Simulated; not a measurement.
# Ti2Br2N2, r2SCAN +U: a self-consistent calculation at fixed positions

Program: an electronic-structure code (development build), plane waves with its own PAW datasets. The cell is a known structure type with other elements put in, at an estimated volume. It was generated, and needn't be a real material.

## Input

Lengths are in Å, energies in eV and positions fractional. Keys for the starting density, mixing and convergence are left out.

```yaml
crystal:
  lattice:
    - [3.979728, 0.0, 0.0]
    - [0.0, 3.549203, 0.0]
    - [0.0, 0.0, 8.431983]
  atoms:
    - { symbol: Ti, position: [0.0, 0.5, 0.122] }
    - { symbol: Ti, position: [0.5, 0.0, 0.878] }
    - { symbol: Br, position: [0.0, 0.0, 0.32] }
    - { symbol: Br, position: [0.5, 0.5, 0.68] }
    - { symbol: "N", position: [0.0, 0.0, 0.935] }
    - { symbol: "N", position: [0.5, 0.5, 0.065] }
kpoints:
  mp_grid: { grid: [5, 5, 2], shift: [0.5, 0.5, 0.0] }
magnetization:
  spin_polarized: false
scf:
  occupations: { method: fermi_dirac, width: 0.0568 }
  lower_state_search: "off"
hamiltonian:
  pseudopotentials: { kind: paw }
  xc: r2scan
  hubbard:
    projectors: all-electron-ortho-atomic
    sites: [{ species: Ti, l: d, u_eff: 4.78 }]
basis:
  ecutwfc: 500
```

## Result

- Free energy: -11363.2179 eV per cell, -1893.8697 eV per atom (its zero depends on the PAW datasets)
- Energy extrapolated to zero smearing: -11363.2179 eV per cell
- Valence electrons: 48
- k-points at the start of the run: 18
- Spin: not polarised

Electrons near each atom are the smooth valence density's integral over a sphere (radii in Å: Ti 1.40, Br 1.40, N 1.02). The spheres may overlap, only waves up to 11 Å⁻¹ are summed, and the values aren't ionic charges.

| Atom | Electrons |
|---|---|
| Ti 1 | 10.94 |
| Ti 2 | 10.94 |
| Br 3 | 6.26 |
| Br 4 | 6.26 |
| N 5 | 4.85 |
| N 6 | 4.85 |

Eigenvalues of the Hubbard occupation matrices (for one spin):

- Ti 1 3d: 0.10 0.15 0.16 0.31 0.38
- Ti 2 3d: 0.10 0.15 0.16 0.31 0.38

Long-wave Fourier components of the smooth valence density, as its integral over the cell times exp(-iG·r), in electrons:

| h k l | d, Å | Re | Im |
|---|---|---|---|
| 0 0 1 | 8.432 | 19.4 | 0.00 |
| 0 0 2 | 4.216 | 0.82 | 0.00 |
| 1 0 1 | 3.599 | 0.00 | -14.7 |
| 1 0 -1 | 3.599 | 0.00 | 14.7 |
| 0 1 1 | 3.271 | 0.00 | 7.32 |
| 0 1 -1 | 3.271 | 0.00 | -7.32 |
| 1 0 2 | 2.894 | 0.00 | -4.73 |
| 1 0 -2 | 2.894 | 0.00 | 4.73 |
| 0 0 3 | 2.811 | -1.89 | 0.00 |
| 0 1 2 | 2.715 | 0.00 | 21.4 |
| 0 1 -2 | 2.715 | 0.00 | -21.4 |
| 1 1 0 | 2.649 | -2.10 | 0.00 |
| 1 -1 0 | 2.649 | -2.10 | 0.00 |
| 1 1 1 | 2.527 | -5.04 | 0.00 |

This state isn't known to be the ground state.
